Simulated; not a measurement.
# Ga14Cs2, a composed functional: a self-consistent calculation at fixed positions

Program: an electronic-structure code (development build), plane waves with its own PAW datasets. The cell is a known structure type with other elements put in, at an estimated volume, with no exact symmetry. It was generated, and needn't be a real material.

## Input

Lengths are in Å, energies in eV and positions fractional. Keys for the starting density, mixing and convergence are left out.

```yaml
crystal:
  lattice:
    - [6.62346276, -0.02978042, -0.01296519]
    - [-3.33752267, 5.79900832, -0.00156219]
    - [-3.33929047, 1.92934254, 9.7771769]
  atoms:
    - { symbol: Ga, position: [0.466462, 0.547202, 0.38098] }
    - { symbol: Ga, position: [0.529413, 0.452701, 0.61872] }
    - { symbol: Ga, position: [0.222652, 0.786429, 0.22874] }
    - { symbol: Ga, position: [0.215258, 0.196848, 0.234039] }
    - { symbol: Ga, position: [0.796153, 0.773813, 0.234541] }
    - { symbol: Ga, position: [0.771143, 0.204474, 0.768372] }
    - { symbol: Ga, position: [0.213224, 0.21916, 0.767484] }
    - { symbol: Ga, position: [0.783236, 0.79763, 0.769806] }
    - { symbol: Ga, position: [0.811007, 0.18919, 0.050336] }
    - { symbol: Ga, position: [0.798706, 0.569088, 0.053856] }
    - { symbol: Ga, position: [0.423921, 0.196914, 0.045787] }
    - { symbol: Ga, position: [0.192469, 0.820448, 0.955949] }
    - { symbol: Ga, position: [0.557875, 0.799464, 0.946335] }
    - { symbol: Ga, position: [0.186436, 0.410472, 0.953941] }
    - { symbol: Cs, position: [0.806836, 0.195481, 0.414584] }
    - { symbol: Cs, position: [0.199256, 0.80503, 0.597583] }
kpoints:
  mp_grid: { grid: [3, 3, 2], shift: [0.5, 0.0, 0.5] }
magnetization:
  spin_polarized: false
scf:
  occupations: { method: methfessel_paxton, width: 0.195 }
  lower_state_search: "off"
hamiltonian:
  pseudopotentials: { kind: paw }
  xc: { exchange: rpbe, correlation: pbe }
basis:
  ecutwfc: 420
```

## Result

- Free energy: -64402.0013 eV per cell, -4025.1251 eV per atom (its zero depends on the PAW datasets)
- Energy extrapolated to zero smearing: -64401.9987 eV per cell
- Valence electrons: 200
- k-points at the start of the run: 9
- Spin: not polarised

Electrons near each atom are the smooth valence density's integral over a sphere (radii in Å: Ga 1.40, Cs 1.40). The spheres may overlap, only waves up to 11 Å⁻¹ are summed, and the values aren't ionic charges.

| Atom | Electrons |
|---|---|
| Ga 1 | 12.02 |
| Ga 2 | 12.03 |
| Ga 3 | 11.94 |
| Ga 4 | 11.93 |
| Ga 5 | 11.95 |
| Ga 6 | 11.93 |
| Ga 7 | 11.94 |
| Ga 8 | 11.92 |
| Ga 9 | 12.12 |
| Ga 10 | 12.18 |
| Ga 11 | 12.27 |
| Ga 12 | 12.15 |
| Ga 13 | 12.19 |
| Ga 14 | 12.18 |
| Cs 15 | 6.74 |
| Cs 16 | 6.75 |

Long-wave Fourier components of the smooth valence density, as its integral over the cell times exp(-iG·r), in electrons:

| h k l | d, Å | Re | Im |
|---|---|---|---|
| 0 0 1 | 9.773 | 48.1 | 0.01 |
| 0 1 0 | 5.678 | -4.52 | -1.13 |
| 1 -1 -1 | 5.664 | -3.56 | -1.03 |
| 1 0 0 | 5.614 | -8.82 | -1.38 |
| 0 1 1 | 5.375 | 22.6 | 0.77 |
| 1 -1 0 | 5.365 | 24.5 | -1.11 |
| 1 0 -1 | 5.342 | 19.7 | 0.68 |
| 0 0 2 | 4.887 | -4.45 | -0.66 |
| 0 1 -1 | 4.547 | -0.64 | -2.49 |
| 1 -1 -2 | 4.538 | 2.89 | -0.56 |
| 1 0 1 | 4.502 | 0.57 | -3.06 |
| 0 1 2 | 4.112 | -27.4 | -0.96 |
| 1 -1 1 | 4.109 | -25.3 | -0.81 |
| 1 0 -2 | 4.106 | -24.2 | -0.11 |

This state isn't known to be the ground state.
